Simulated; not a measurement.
# YbPt3, PBE: a self-consistent calculation at fixed positions

Program: an electronic-structure code (development build), plane waves with its own PAW datasets. The cell is a known structure type with other elements put in, at an estimated volume. It was generated, and needn't be a real material.

## Input

Lengths are in Å, energies in eV and positions fractional. Keys for the starting density, mixing and convergence are left out.

```yaml
crystal:
  lattice:
    - [3.814484, 0.0, 0.0]
    - [0.0, 3.814484, 0.0]
    - [0.0, 0.0, 3.814484]
  atoms:
    - { symbol: Yb, position: [0.0, 0.0, 0.0] }
    - { symbol: Pt, position: [0.0, 0.5, 0.5] }
    - { symbol: Pt, position: [0.5, 0.0, 0.5] }
    - { symbol: Pt, position: [0.5, 0.5, 0.0] }
kpoints:
  mp_grid: { grid: [5, 5, 5], shift: [0.0, 0.0, 0.0] }
magnetization:
  spin_polarized: false
scf:
  occupations: { method: fermi_dirac }
  lower_state_search: "off"
hamiltonian:
  pseudopotentials: { kind: paw }
  xc: pbe
basis:
  ecutwfc: 420
```

## Result

- Free energy: -51365.0196 eV per cell, -12841.2549 eV per atom (its zero depends on the PAW datasets)
- Energy extrapolated to zero smearing: -51364.8875 eV per cell
- Valence electrons: 78
- k-points at the start of the run: 10
- Spin: not polarised

Electrons near each atom are the smooth valence density's integral over a sphere (radii in Å: Yb 1.40, Pt 1.40). The spheres may overlap, only waves up to 11 Å⁻¹ are summed, and the values aren't ionic charges.

| Atom | Electrons |
|---|---|
| Yb 1 | 22.89 |
| Pt 2 | 17.49 |
| Pt 3 | 17.49 |
| Pt 4 | 17.49 |

Long-wave Fourier components of the smooth valence density, as its integral over the cell times exp(-iG·r), in electrons:

| h k l | d, Å | Re | Im |
|---|---|---|---|
| 0 0 1 | 3.814 | 5.64 | 0.00 |
| 0 1 0 | 3.814 | 5.64 | 0.00 |
| 1 0 0 | 3.814 | 5.64 | 0.00 |
| 0 1 1 | 2.697 | 5.57 | 0.00 |
| 0 1 -1 | 2.697 | 5.57 | 0.00 |
| 1 0 1 | 2.697 | 5.57 | 0.00 |
| 1 0 -1 | 2.697 | 5.57 | 0.00 |
| 1 1 0 | 2.697 | 5.57 | 0.00 |
| 1 -1 0 | 2.697 | 5.57 | 0.00 |
| 1 1 1 | 2.202 | 35.3 | 0.00 |
| 1 1 -1 | 2.202 | 35.3 | 0.00 |
| 1 -1 1 | 2.202 | 35.3 | 0.00 |
| 1 -1 -1 | 2.202 | 35.3 | 0.00 |
| 0 0 2 | 1.907 | 28.7 | 0.00 |

This state isn't known to be the ground state.
